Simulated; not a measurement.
# Sb2Sn4, a composed functional: a self-consistent calculation at fixed positions

Program: an electronic-structure code (development build), plane waves with its own PAW datasets. The cell is a known structure type with other elements put in, at an estimated volume. It was generated, and needn't be a real material.

## Input

Lengths are in Å, energies in eV and positions fractional. Keys for the starting density, mixing and convergence are left out.

```yaml
crystal:
  lattice:
    - [0.0, 4.646818, 0.0]
    - [4.646818, 0.0, 0.0]
    - [2.323409, 2.323409, -8.119546]
  atoms:
    - { symbol: Sb, position: [0.1322, 0.1322, 0.7356] }
    - { symbol: Sn, position: [0.658, 0.658, 0.684] }
    - { symbol: Sn, position: [0.3238, 0.3238, 0.3524] }
    - { symbol: Sn, position: [0.5, 0.0, 0.0] }
    - { symbol: Sn, position: [0.0, 0.5, 0.0] }
    - { symbol: Sb, position: [0.8549, 0.8549, 0.2902] }
kpoints:
  mp_grid: { grid: [3, 3, 1], shift: [0, 0, 0] }
magnetization:
  spin_polarized: false
scf:
  occupations: { method: cold, width: 0.0293 }
hamiltonian:
  pseudopotentials: { kind: paw }
  xc: { exchange: pbesol, correlation: pbesol, exx: { coeff: 0.405 } }
basis:
  ecutwfc: 420
```

## Result

The hybrid ran on the mesh above. Its free energy and density were then corrected to a 4×4×3 mesh, by adding the change that a PBEsol run showed between the two meshes.

- Free energy: -36852.5378 eV per cell, -6142.0896 eV per atom (its zero depends on the PAW datasets)
- Valence electrons: 86
- k-points at the start of the run: 4
- Spin: not polarised

Electrons near each atom are the smooth valence density's integral over a sphere (radii in Å: Sb 1.40, Sn 1.40). The spheres may overlap, only waves up to 11 Å⁻¹ are summed, and the values aren't ionic charges.

| Atom | Electrons |
|---|---|
| Sb 1 | 13.05 |
| Sn 2 | 12.02 |
| Sn 3 | 12.00 |
| Sn 4 | 12.10 |
| Sn 5 | 12.10 |
| Sb 6 | 12.99 |

Long-wave Fourier components of the smooth valence density, as its integral over the cell times exp(-iG·r), in electrons:

| h k l | d, Å | Re | Im |
|---|---|---|---|
| 0 0 1 | 8.120 | 8.05 | 1.84 |
| 0 1 0 | 4.468 | 4.29 | 0.02 |
| 0 1 1 | 4.468 | 4.28 | -0.01 |
| 1 0 0 | 4.468 | 4.29 | 0.02 |
| 1 0 1 | 4.468 | 4.28 | -0.01 |
| 0 0 2 | 4.060 | -9.74 | 5.57 |
| 0 1 2 | 3.526 | 0.90 | -1.03 |
| 0 1 -1 | 3.526 | 0.91 | 1.03 |
| 1 0 2 | 3.526 | 0.90 | -1.03 |
| 1 0 -1 | 3.526 | 0.91 | 1.03 |
| 1 1 1 | 3.286 | 19.0 | 0.00 |
| 1 -1 0 | 3.286 | 19.0 | 0.00 |
| 1 1 0 | 3.046 | -27.6 | -1.21 |
| 1 1 2 | 3.046 | -27.6 | 1.20 |

This state isn't known to be the ground state.
